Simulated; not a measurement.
# Br4Ag4, r2SCAN: a self-consistent calculation at fixed positions

Program: an electronic-structure code (development build), plane waves with its own PAW datasets. The cell is strained, with displaced atoms. It was generated, and needn't be a real material.

## Input

Lengths are in Å, energies in eV and positions fractional. Keys for the starting density, mixing and convergence are left out.

```yaml
crystal:
  lattice:
    - [-2.903414, 0.038208, 2.832688]
    - [3.049431, -5.635493, 2.902289]
    - [3.177641, 5.840119, 3.183331]
  atoms:
    - { symbol: Br, position: [0.015632, 0.242862, 0.749214] }
    - { symbol: Br, position: [0.002966, 0.75448, 0.26011] }
    - { symbol: Br, position: [0.501994, 0.251647, 0.255844] }
    - { symbol: Br, position: [0.497428, 0.756662, 0.753574] }
    - { symbol: Ag, position: [0.985059, 0.989723, 0.009844] }
    - { symbol: Ag, position: [0.997039, 0.495623, 0.5036] }
    - { symbol: Ag, position: [0.494817, 0.999563, 0.495839] }
    - { symbol: Ag, position: [0.507218, 0.488648, 0.997743] }
kpoints:
  mp_grid: { grid: [5, 3, 3], shift: [0.5, 0.5, 0.0] }
magnetization:
  spin_polarized: false
scf:
  occupations: { method: fermi_dirac }
  lower_state_search: "off"
hamiltonian:
  pseudopotentials: { kind: paw }
  xc: r2scan
basis:
  ecutwfc: 500
```

## Result

- Free energy: -41590.7294 eV per cell, -5198.8412 eV per atom (its zero depends on the PAW datasets)
- Energy extrapolated to zero smearing: -41590.7293 eV per cell
- Valence electrons: 104
- k-points at the start of the run: 23
- Spin: not polarised

Electrons near each atom are the smooth valence density's integral over a sphere (radii in Å: Br 1.40, Ag 1.40). The spheres may overlap, only waves up to 11 Å⁻¹ are summed, and the values aren't ionic charges.

| Atom | Electrons |
|---|---|
| Br 1 | 6.08 |
| Br 2 | 6.09 |
| Br 3 | 6.09 |
| Br 4 | 6.08 |
| Ag 5 | 17.83 |
| Ag 6 | 17.83 |
| Ag 7 | 17.85 |
| Ag 8 | 17.81 |

Long-wave Fourier components of the smooth valence density, as the integral over the cell of the density times exp(-iG·r), in electrons:

| h k l | d, Å | Re | Im |
|---|---|---|---|
| 0 0 1 | 7.098 | -0.53 | -0.87 |
| 0 1 0 | 6.771 | 0.64 | -0.54 |
| 0 1 -1 | 5.732 | -0.12 | 2.01 |
| 0 1 1 | 4.348 | 0.05 | -1.32 |
| 1 0 0 | 4.055 | -0.07 | 1.35 |
| 0 1 -2 | 3.563 | -0.19 | 0.32 |
| 0 0 2 | 3.549 | 41.2 | -0.35 |
| 1 0 -1 | 3.533 | -0.73 | 2.53 |
| 1 -1 0 | 3.527 | 0.24 | -1.55 |
| 1 0 1 | 3.509 | 0.18 | 1.75 |
| 0 2 -1 | 3.437 | -0.33 | 3.59 |
| 1 1 0 | 3.432 | -0.19 | 1.41 |
| 0 2 0 | 3.385 | 40.6 | 4.80 |
| 1 -1 1 | 3.341 | 40.6 | -0.83 |

This state isn't known to be the ground state.
